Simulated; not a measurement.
# N2Nb2Cr2, PBE +U: a self-consistent calculation at fixed positions

Program: an electronic-structure code (development build), plane waves with its own PAW datasets. The cell is strained, with displaced atoms. It was generated, and needn't be a real material.

## Input

Lengths are in Å, energies in eV and positions fractional. Keys for the starting density, mixing and convergence are left out.

```yaml
crystal:
  lattice:
    - [2.996837, 4.4e-05, -5.4e-05]
    - [4.4e-05, 2.996888, 1.2e-05]
    - [-0.000131, 2.9e-05, 7.293361]
  atoms:
    - { symbol: "N", position: [0.01064, 0.49914, 0.344913], spin: 0.6 }
    - { symbol: "N", position: [0.52652, 0.961181, 0.657785], spin: 0.6 }
    - { symbol: Nb, position: [0.935714, 0.506021, 0.676569], spin: -1.34 }
    - { symbol: Nb, position: [0.549638, 0.042363, 0.323451], spin: -1.34 }
    - { symbol: Cr, position: [0.962004, 0.473117, 0.101971], spin: 0.06 }
    - { symbol: Cr, position: [0.498167, 0.995157, 0.931813], spin: 0.06 }
kpoints:
  mp_grid: { grid: [6, 6, 3], shift: [0.0, 0.0, 0.5] }
magnetization:
  spin_polarized: true
scf:
  occupations: { method: fermi_dirac, width: 0.0104 }
hamiltonian:
  pseudopotentials: { kind: paw }
  xc: pbe
  hubbard:
    projectors: all-electron-ortho-atomic
    sites: [{ species: Cr, l: d, u_eff: 6.38 }]
    double_counting: amf
basis:
  ecutwfc: 420
```

## Result

- Free energy: -16633.1949 eV per cell, -2772.1991 eV per atom (its zero depends on the PAW datasets)
- Energy extrapolated to zero smearing: -16633.1947 eV per cell
- Valence electrons: 64
- k-points at the start of the run: 56
- Spin: collinear
- Total spin moment of the cell: about -0.1 μB

Electrons near each atom are the smooth valence density's integral over a sphere (radii in Å: N 1.02, Nb 1.40, Cr 1.40). The spheres may overlap, only waves up to 11 Å⁻¹ are summed, and the values aren't ionic charges. The spin moments are the program's own, from other spheres that don't overlap.

| Atom | Electrons | Spin moment, μB |
|---|---|---|
| N 1 | 5.32 | -0.01 |
| N 2 | 5.27 | 0.00 |
| Nb 3 | 12.10 | -0.03 |
| Nb 4 | 12.10 | -0.01 |
| Cr 5 | 14.55 | -0.01 |
| Cr 6 | 13.96 | 0.00 |

Long-wave Fourier components of the smooth valence density, as the integral over the cell of the density times exp(-iG·r), in electrons:

| h k l | d, Å | Re | Im |
|---|---|---|---|
| 0 0 1 | 7.293 | 6.85 | -2.34 |
| 0 0 2 | 3.647 | -2.99 | -2.13 |
| 0 1 0 | 2.997 | -0.20 | -2.06 |
| 1 0 0 | 2.997 | -0.45 | 7.34 |
| 0 1 1 | 2.772 | -2.17 | 2.45 |
| 1 0 -1 | 2.772 | -1.33 | 3.22 |
| 0 1 -1 | 2.772 | 4.64 | -3.99 |
| 1 0 1 | 2.772 | -0.93 | -4.19 |
| 0 0 3 | 2.431 | 15.1 | 0.03 |
| 1 0 -2 | 2.315 | -5.49 | 13.5 |
| 0 1 2 | 2.315 | 3.28 | 16.0 |
| 0 1 -2 | 2.315 | 2.55 | -15.5 |
| 1 0 2 | 2.315 | -0.01 | -17.0 |
| 1 1 0 | 2.119 | -25.4 | -2.34 |

This state isn't known to be the ground state.
